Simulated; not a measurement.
# CaF5NPd, PBE with spin-orbit coupling: a self-consistent calculation at fixed positions

Program: an electronic-structure code (development build), plane waves with its own PAW datasets. The cell is a crystal's, with a point defect. It was generated, and needn't be a real material.

## Input

Lengths are in Å, energies in eV and positions fractional. Keys for the starting density, mixing and convergence are left out.

```yaml
crystal:
  lattice:
    - [2.74306, 4.68654, -0.009104]
    - [-2.426651, 4.503861, 0.111131]
    - [-2.644788, 1.495588, 5.111115]
  atoms:
    - { symbol: Ca, position: [0.498769, 0.005383, 0.500775] }
    - { symbol: F, position: [0.260737, 0.834328, 0.801219] }
    - { symbol: F, position: [0.896773, 0.450421, 0.794438] }
    - { symbol: "N", position: [0.636758, 0.125182, 0.770162] }
    - { symbol: F, position: [0.741906, 0.141262, 0.211483] }
    - { symbol: F, position: [0.103057, 0.548525, 0.198294] }
    - { symbol: F, position: [0.377685, 0.893371, 0.206442] }
    - { symbol: Pd, position: [0.976568, 0.015222, 0.992944], spin: 1, spin_axis: [0.28651, -0.65649, 0.6978] }
kpoints:
  mp_grid: { grid: [4, 5, 4], shift: [0.5, 0.0, 0.0] }
magnetization:
  noncollinear: true
  spin_orbit: true
scf:
  occupations: { method: fermi_dirac }
hamiltonian:
  pseudopotentials: { kind: paw_fr }
  xc: pbe
basis:
  ecutwfc: 420
```

## Result

- Free energy: -13215.3779 eV per cell, -1651.9222 eV per atom (its zero depends on the PAW datasets)
- Energy extrapolated to zero smearing: -13215.3778 eV per cell
- Valence electrons: 68
- k-points at the start of the run: 80
- Spin: spinor wavefunctions
- Total spin moment of the cell: about (0.6, -1.3, 1.4) μB

Electrons near each atom are the smooth valence density's integral over a sphere (radii in Å: Ca 1.40, F 0.96, N 1.02, Pd 1.40). The spheres may overlap, only waves up to 11 Å⁻¹ are summed, and the values aren't ionic charges. The spin moments are the program's own, under a smooth weight round each atom that overlaps its neighbours', so an atom can show some of a neighbour's spin and they needn't add up to the total.

| Atom | Electrons | Spin moment (x, y, z), μB |
|---|---|---|
| Ca 1 | 8.66 | 0.01, -0.03, 0.03 |
| F 2 | 6.66 | 0.01, -0.01, 0.01 |
| F 3 | 6.81 | 0.01, -0.02, 0.02 |
| N 4 | 4.44 | 0.42, -0.99, 1.05 |
| F 5 | 6.70 | 0.00, -0.01, 0.01 |
| F 6 | 6.78 | 0.01, -0.01, 0.01 |
| F 7 | 6.66 | 0.01, -0.01, 0.01 |
| Pd 8 | 18.36 | 0.05, -0.12, 0.13 |

Long-wave Fourier components of the smooth valence density, as its integral over the cell times exp(-iG·r), in electrons:

| h k l | d, Å | Re | Im |
|---|---|---|---|
| 0 0 1 | 5.029 | 17.0 | -1.41 |
| 1 0 0 | 4.395 | 8.75 | 0.70 |
| 1 1 0 | 4.358 | 8.91 | -0.66 |
| 0 1 1 | 4.252 | 7.25 | -1.90 |
| 1 0 -1 | 4.003 | 23.7 | -1.67 |
| 1 1 1 | 3.962 | 27.5 | 1.51 |
| 0 1 0 | 3.697 | 22.2 | 0.11 |
| 0 1 2 | 2.929 | 13.4 | -2.11 |
| 1 0 1 | 2.884 | 15.4 | 2.58 |
| 1 1 -1 | 2.879 | 10.4 | -2.23 |
| 2 1 0 | 2.715 | 3.56 | 4.04 |
| 1 -1 -1 | 2.578 | 0.44 | 0.67 |
| 1 0 -2 | 2.564 | 4.24 | -0.29 |
| 1 2 1 | 2.552 | 1.55 | -1.81 |

This state isn't known to be the ground state.
